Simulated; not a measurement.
# S4Cl4Nb2, HSE06: a self-consistent calculation at fixed positions

Program: an electronic-structure code (development build), plane waves with its own PAW datasets. The cell is strained, with displaced atoms. It was generated, and needn't be a real material.

## Input

Lengths are in Å, energies in eV and positions fractional. Keys for the starting density, mixing and convergence are left out.

```yaml
crystal:
  lattice:
    - [-0.723811, 0.061886, 6.493538]
    - [-0.349699, -5.658267, 3.193274]
    - [6.111895, 0.017099, 3.301033]
  atoms:
    - { symbol: S, position: [0.888738, 0.972985, 0.296982] }
    - { symbol: S, position: [0.156796, 0.028914, 0.641667] }
    - { symbol: Cl, position: [0.417345, 0.573586, 0.236906] }
    - { symbol: Cl, position: [0.000799, 0.630043, 0.747754] }
    - { symbol: Cl, position: [0.611058, 0.408353, 0.748255] }
    - { symbol: Cl, position: [0.988712, 0.419095, 0.210993] }
    - { symbol: Nb, position: [0.146643, 0.784998, 0.01286] }
    - { symbol: Nb, position: [0.817293, 0.295637, 0.008815] }
    - { symbol: S, position: [0.676427, 0.989025, 0.118832] }
    - { symbol: S, position: [0.370739, 0.983381, 0.857886] }
kpoints:
  mp_grid: { grid: [2, 2, 2], shift: [0, 0, 0] }
magnetization:
  spin_polarized: false
scf:
  occupations: { method: fermi_dirac, width: 0.0304 }
hamiltonian:
  pseudopotentials: { kind: paw }
  xc: hse06
basis:
  ecutwfc: 420
```

## Result

The hybrid ran on the mesh above. Its free energy and density were then corrected to a 4×3×3 mesh, by adding the change that a PBE run showed between the two meshes.

- Free energy: -17046.2052 eV per cell, -1704.6205 eV per atom (its zero depends on the PAW datasets)
- Valence electrons: 78
- k-points at the start of the run: 8
- Spin: not polarised

Electrons near each atom are the smooth valence density's integral over a sphere (radii in Å: S 1.32, Cl 1.28, Nb 1.40). The spheres may overlap, only waves up to 11 Å⁻¹ are summed, and the values aren't ionic charges.

| Atom | Electrons |
|---|---|
| S 1 | 5.62 |
| S 2 | 5.09 |
| Cl 3 | 6.28 |
| Cl 4 | 6.17 |
| Cl 5 | 6.23 |
| Cl 6 | 6.24 |
| Nb 7 | 11.52 |
| Nb 8 | 11.12 |
| S 9 | 5.38 |
| S 10 | 5.34 |

Long-wave Fourier components of the smooth valence density, as the integral over the cell of the density times exp(-iG·r), in electrons:

| h k l | d, Å | Re | Im |
|---|---|---|---|
| 0 0 1 | 6.440 | 25.7 | -1.46 |
| 0 1 0 | 5.688 | -1.11 | 1.75 |
| 1 0 0 | 5.388 | 13.4 | 2.27 |
| 1 1 0 | 5.306 | 19.0 | -2.09 |
| 1 0 1 | 5.038 | 9.98 | 1.04 |
| 1 1 1 | 4.978 | 16.1 | -3.23 |
| 0 1 1 | 4.268 | 0.24 | 1.09 |
| 0 1 -1 | 4.259 | 0.03 | -0.31 |
| 1 0 -1 | 3.587 | 1.19 | 4.28 |
| 1 1 -1 | 3.560 | 5.03 | 0.99 |
| 1 0 2 | 3.287 | 5.43 | -3.97 |
| 1 1 2 | 3.272 | 8.48 | -4.28 |
| 2 1 1 | 3.249 | 2.05 | -0.89 |
| 1 -1 0 | 3.241 | -13.2 | -6.04 |

This state isn't known to be the ground state.
